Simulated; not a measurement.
# CuF6Zr, PBE +U with spin-orbit coupling: a self-consistent calculation at fixed positions

Program: an electronic-structure code (development build), plane waves with its own PAW datasets. The cell is a known structure type with other elements put in, at an estimated volume. It was generated, and needn't be a real material.

## Input

Lengths are in Å, energies in eV and positions fractional. Keys for the starting density, mixing and convergence are left out.

```yaml
crystal:
  lattice:
    - [0.0, 4.073847, 4.073847]
    - [4.073847, 0.0, 4.073847]
    - [4.073847, 4.073847, 0.0]
  atoms:
    - { symbol: Cu, position: [0.5, 0.5, 0.5], spin: 1, spin_axis: [0.70711, 0.70711, 0.0] }
    - { symbol: F, position: [0.24318, 0.24318, 0.75682] }
    - { symbol: F, position: [0.75682, 0.75682, 0.24318] }
    - { symbol: F, position: [0.75682, 0.24318, 0.24318] }
    - { symbol: F, position: [0.24318, 0.75682, 0.75682] }
    - { symbol: F, position: [0.24318, 0.75682, 0.24318] }
    - { symbol: F, position: [0.75682, 0.24318, 0.75682] }
    - { symbol: Zr, position: [0.0, 0.0, 0.0] }
kpoints:
  mp_grid: { grid: [4, 4, 4], shift: [0.0, 0.0, 0.0] }
magnetization:
  noncollinear: true
  spin_orbit: true
scf:
  occupations: { method: fermi_dirac, width: 0.0112 }
hamiltonian:
  pseudopotentials: { kind: paw_fr }
  xc: pbe
  hubbard:
    projectors: all-electron-ortho-atomic
    sites: [{ species: Cu, l: d, u: 6.54, j: 0.68 }]
basis:
  ecutwfc: 420
```

## Result

- Free energy: -15666.1288 eV per cell, -1958.2661 eV per atom (its zero depends on the PAW datasets)
- Energy extrapolated to zero smearing: -15666.1288 eV per cell
- Valence electrons: 73
- k-points at the start of the run: 18
- Spin: spinor wavefunctions
- Total spin moment of the cell: about (0.0, 0.0, 0.0) μB

Electrons near each atom are the smooth valence density's integral over a sphere (radii in Å: Cu 1.40, F 0.96, Zr 1.40). The spheres may overlap, only waves up to 11 Å⁻¹ are summed, and the values aren't ionic charges. The spin moments are the program's own, under a smooth weight round each atom that overlaps its neighbours', so an atom can show some of a neighbour's spin and they needn't add up to the total.

| Atom | Electrons | Spin moment (x, y, z), μB |
|---|---|---|
| Cu 1 | 18.15 | 0.00, 0.00, 0.00 |
| F 2 | 6.75 | -0.02, -0.02, 0.00 |
| F 3 | 6.75 | -0.02, -0.02, 0.00 |
| F 4 | 6.75 | -0.01, 0.03, 0.00 |
| F 5 | 6.75 | -0.01, 0.03, 0.00 |
| F 6 | 6.75 | 0.03, -0.01, 0.00 |
| F 7 | 6.75 | 0.03, -0.01, 0.00 |
| Zr 8 | 10.65 | 0.00, 0.00, 0.00 |

Eigenvalues of the Hubbard occupation matrices (spin and orbital together):

- Cu 1 3d: 0.12 0.99 0.99 0.99 1.00 1.00 1.00 1.00 1.00 1.00

Long-wave Fourier components of the smooth valence density, as its integral over the cell times exp(-iG·r), in electrons:

| h k l | d, Å | Re | Im |
|---|---|---|---|
| 0 0 1 | 4.704 | -6.48 | 0.00 |
| 0 1 0 | 4.704 | -6.48 | 0.00 |
| 1 0 0 | 4.704 | -6.48 | 0.00 |
| 1 1 1 | 4.704 | -6.48 | 0.00 |
| 0 1 1 | 4.074 | 35.8 | 0.00 |
| 1 0 1 | 4.074 | 35.8 | 0.00 |
| 1 1 0 | 4.074 | 35.8 | 0.00 |
| 0 1 -1 | 2.881 | 8.91 | 0.00 |
| 1 0 -1 | 2.881 | 8.91 | 0.00 |
| 1 1 2 | 2.881 | 8.90 | 0.00 |
| 1 2 1 | 2.881 | 8.91 | 0.00 |
| 1 -1 0 | 2.881 | 8.91 | 0.00 |
| 2 1 1 | 2.881 | 8.91 | 0.00 |
| 0 1 2 | 2.457 | -8.83 | 0.00 |

This state isn't known to be the ground state.
